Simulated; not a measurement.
# O4SmBrBi2, LDA +U: a self-consistent calculation at fixed positions

Program: an electronic-structure code (development build), plane waves with its own PAW datasets. The cell is a known structure type with other elements put in, at an estimated volume. It was generated, and needn't be a real material.

## Input

Lengths are in Å, energies in eV and positions fractional. Keys for the starting density, mixing and convergence are left out.

```yaml
crystal:
  lattice:
    - [3.91827514, 0.0, 0.0]
    - [0.0, 3.91827514, 0.0]
    - [0.0, 0.0, 9.02154751]
  atoms:
    - { symbol: O, position: [0.5, 0.0, 0.839] }
    - { symbol: O, position: [0.0, 0.5, 0.839] }
    - { symbol: O, position: [0.5, 0.0, 0.161] }
    - { symbol: O, position: [0.0, 0.5, 0.161] }
    - { symbol: Sm, position: [0.0, 0.0, 0.0], spin: 5.0 }
    - { symbol: Br, position: [0.0, 0.0, 0.5] }
    - { symbol: Bi, position: [0.5, 0.5, 0.7166] }
    - { symbol: Bi, position: [0.5, 0.5, 0.2834] }
kpoints:
  mp_grid: { grid: [5, 5, 2], shift: [0.5, 0.5, 0.0] }
magnetization:
  spin_polarized: true
scf:
  occupations: { method: cold, width: 0.0418 }
hamiltonian:
  pseudopotentials: { kind: paw }
  xc: lda
  hubbard:
    projectors: all-electron-atomic
    sites: [{ species: Sm, l: f, u: 7.08, j: 0.53 }]
basis:
  ecutwfc: 420
```

## Result

- Free energy: -37139.2355 eV per cell, -4642.4044 eV per atom (its zero depends on the PAW datasets)
- Energy extrapolated to zero smearing: -37139.2355 eV per cell
- Valence electrons: 77
- k-points at the start of the run: 26 (the crystal's symmetry wasn't imposed)
- Spin: collinear
- Total spin moment of the cell: about 5.0 μB

Electrons near each atom are the smooth valence density's integral over a sphere (radii in Å: O 0.95, Sm 1.40, Br 1.40, Bi 1.40). The spheres may overlap, only waves up to 11 Å⁻¹ are summed, and the values aren't ionic charges. The spin moments are the program's own, from other spheres that don't overlap.

| Atom | Electrons | Spin moment, μB |
|---|---|---|
| O 1 | 5.65 | -0.02 |
| O 2 | 5.65 | -0.02 |
| O 3 | 5.65 | -0.02 |
| O 4 | 5.65 | -0.02 |
| Sm 5 | 13.61 | 4.91 |
| Br 6 | 6.05 | 0.00 |
| Bi 7 | 12.73 | 0.00 |
| Bi 8 | 12.73 | 0.00 |

Eigenvalues of the Hubbard occupation matrices (spin up; spin down):

- Sm 5 4f: 0.02 0.06 1.00 1.00 1.00 1.00 1.00; 0.01 0.01 0.01 0.01 0.01 0.01 0.04

Long-wave Fourier components of the smooth valence density, as its integral over the cell times exp(-iG·r), in electrons:

| h k l | d, Å | Re | Im |
|---|---|---|---|
| 0 0 1 | 9.021 | 15.0 | 0.00 |
| 0 0 2 | 4.511 | -12.7 | 0.00 |
| 0 1 0 | 3.918 | -4.70 | 0.00 |
| 1 0 0 | 3.918 | -4.70 | 0.00 |
| 0 1 1 | 3.594 | 10.2 | 0.00 |
| 0 1 -1 | 3.594 | 10.2 | 0.00 |
| 1 0 1 | 3.594 | 10.2 | 0.00 |
| 1 0 -1 | 3.594 | 10.2 | 0.00 |
| 0 0 3 | 3.007 | -2.92 | 0.00 |
| 0 1 2 | 2.958 | 25.3 | 0.00 |
| 0 1 -2 | 2.958 | 25.3 | 0.00 |
| 1 0 2 | 2.958 | 25.3 | 0.00 |
| 1 0 -2 | 2.958 | 25.3 | 0.00 |
| 1 1 0 | 2.771 | 7.64 | 0.00 |

This state isn't known to be the ground state. An open f shell has many self-consistent states, and a run often ends in a higher one.
